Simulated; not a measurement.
# P4Zr4Nb4, a composed functional: a self-consistent calculation at fixed positions

Program: an electronic-structure code (development build), plane waves with its own PAW datasets. The cell is a crystal's, with a point defect. It was generated, and needn't be a real material.

## Input

Lengths are in Å, energies in eV and positions fractional. Keys for the starting density, mixing and convergence are left out.

```yaml
crystal:
  lattice:
    - [6.955419, -0.007238, 0.002258]
    - [-0.003753, 3.618758, -0.000622]
    - [0.002734, -0.001451, 8.389467]
  atoms:
    - { symbol: P, position: [0.292372, 0.292076, 0.671429] }
    - { symbol: P, position: [0.264296, 0.671938, 0.156018] }
    - { symbol: P, position: [0.786264, 0.21525, 0.813507] }
    - { symbol: P, position: [0.754446, 0.729924, 0.368359] }
    - { symbol: Zr, position: [0.155601, 0.249358, 0.952229] }
    - { symbol: Nb, position: [0.338158, 0.762644, 0.456598] }
    - { symbol: Nb, position: [0.61205, 0.261878, 0.576521] }
    - { symbol: Nb, position: [0.857921, 0.741534, 0.042623] }
    - { symbol: Nb, position: [0.990756, 0.211979, 0.334796] }
    - { symbol: Zr, position: [0.447315, 0.774301, 0.818868] }
    - { symbol: Zr, position: [0.560914, 0.324177, 0.177104] }
    - { symbol: Zr, position: [0.954249, 0.783463, 0.654859] }
kpoints:
  mp_grid: { grid: [3, 5, 2], shift: [0.5, 0.0, 0.0] }
magnetization:
  spin_polarized: false
scf:
  occupations: { method: fermi_dirac }
  lower_state_search: "off"
hamiltonian:
  pseudopotentials: { kind: paw }
  xc: { exchange: r2scan, correlation: pbesol }
basis:
  ecutwfc: 500
```

## Result

- Free energy: -38146.0464 eV per cell, -3178.8372 eV per atom (its zero depends on the PAW datasets)
- Energy extrapolated to zero smearing: -38145.9429 eV per cell
- Valence electrons: 120
- k-points at the start of the run: 16
- Spin: not polarised

Electrons near each atom are the smooth valence density's integral over a sphere (radii in Å: P 1.39, Zr 1.40, Nb 1.40). The spheres may overlap, only waves up to 11 Å⁻¹ are summed, and the values aren't ionic charges.

| Atom | Electrons |
|---|---|
| P 1 | 5.37 |
| P 2 | 4.96 |
| P 3 | 5.17 |
| P 4 | 5.09 |
| Zr 5 | 10.41 |
| Nb 6 | 11.42 |
| Nb 7 | 11.75 |
| Nb 8 | 11.40 |
| Nb 9 | 11.30 |
| Zr 10 | 10.33 |
| Zr 11 | 10.15 |
| Zr 12 | 10.18 |

Long-wave Fourier components of the smooth valence density, as the integral over the cell of the density times exp(-iG·r), in electrons:

| h k l | d, Å | Re | Im |
|---|---|---|---|
| 0 0 1 | 8.389 | -3.80 | 2.28 |
| 1 0 0 | 6.955 | -0.26 | 2.10 |
| 1 0 1 | 5.356 | 9.00 | -4.12 |
| 1 0 -1 | 5.353 | 3.61 | 3.98 |
| 0 0 2 | 4.195 | 4.95 | -2.85 |
| 0 1 0 | 3.619 | -0.73 | 0.55 |
| 1 0 2 | 3.593 | 14.1 | 1.56 |
| 1 0 -2 | 3.591 | -8.80 | -7.84 |
| 2 0 0 | 3.478 | 8.66 | 7.58 |
| 0 1 -1 | 3.323 | 3.34 | -3.61 |
| 0 1 1 | 3.322 | -9.34 | 4.37 |
| 2 0 1 | 3.213 | -6.31 | -1.75 |
| 1 -1 0 | 3.213 | 2.50 | -1.26 |
| 2 0 -1 | 3.212 | -1.63 | -1.21 |

This state isn't known to be the ground state.
